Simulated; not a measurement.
# YOs2B2, r2SCAN: a self-consistent calculation at fixed positions

Program: an electronic-structure code (development build), plane waves with its own PAW datasets. The cell is a known structure type with other elements put in, then strained and with its atoms displaced. It was generated, and needn't be a real material.

## Input

Lengths are in Å, energies in eV and positions fractional. Keys for the starting density, mixing and convergence are left out.

```yaml
crystal:
  lattice:
    - [-0.016658, 3.903912, -0.012855]
    - [3.74839, -0.016658, 0.033234]
    - [1.826926, 1.958689, -4.449268]
  atoms:
    - { symbol: "Y", position: [0.997893, 0.999624, 0.009006] }
    - { symbol: Os, position: [0.754229, 0.260352, 0.494424] }
    - { symbol: Os, position: [0.256902, 0.758304, 0.484856] }
    - { symbol: B, position: [0.378342, 0.365849, 0.254791] }
    - { symbol: B, position: [0.608727, 0.62957, 0.764177] }
kpoints:
  mp_grid: { grid: [5, 5, 4], shift: [0.5, 0.0, 0.0] }
magnetization:
  spin_polarized: false
scf:
  occupations: { method: fermi_dirac }
  lower_state_search: "off"
hamiltonian:
  pseudopotentials: { kind: paw }
  xc: r2scan
basis:
  ecutwfc: 500
```

## Result

- Free energy: -26969.7064 eV per cell, -5393.9413 eV per atom (its zero depends on the PAW datasets)
- Energy extrapolated to zero smearing: -26969.6668 eV per cell
- Valence electrons: 49
- k-points at the start of the run: 51
- Spin: not polarised

Electrons near each atom are the smooth valence density's integral over a sphere (radii in Å: Y 1.40, Os 1.40, B 1.15). The spheres may overlap, only waves up to 11 Å⁻¹ are summed, and the values aren't ionic charges.

| Atom | Electrons |
|---|---|
| Y 1 | 9.10 |
| Os 2 | 15.36 |
| Os 3 | 15.38 |
| B 4 | 3.16 |
| B 5 | 2.92 |

Long-wave Fourier components of the smooth valence density, as its integral over the cell times exp(-iG·r), in electrons:

| h k l | d, Å | Re | Im |
|---|---|---|---|
| 0 0 1 | 4.459 | -16.8 | -2.06 |
| 1 0 1 | 3.585 | 3.48 | -0.24 |
| 1 0 0 | 3.567 | 3.52 | -0.02 |
| 0 1 0 | 3.477 | 3.77 | -0.01 |
| 0 1 1 | 3.434 | 4.33 | -0.21 |
| 1 -1 0 | 2.715 | -9.33 | -0.28 |
| 1 1 1 | 2.692 | -9.25 | 0.27 |
| 1 0 2 | 2.373 | 5.73 | -0.39 |
| 1 0 -1 | 2.357 | 5.37 | 0.30 |
| 0 1 -1 | 2.349 | 4.64 | 0.33 |
| 1 -1 1 | 2.337 | 16.8 | 1.00 |
| 1 1 0 | 2.313 | 16.7 | -1.15 |
| 0 1 2 | 2.309 | 3.76 | -0.55 |
| 1 -1 -1 | 2.301 | 16.8 | -0.26 |

This state isn't known to be the ground state.
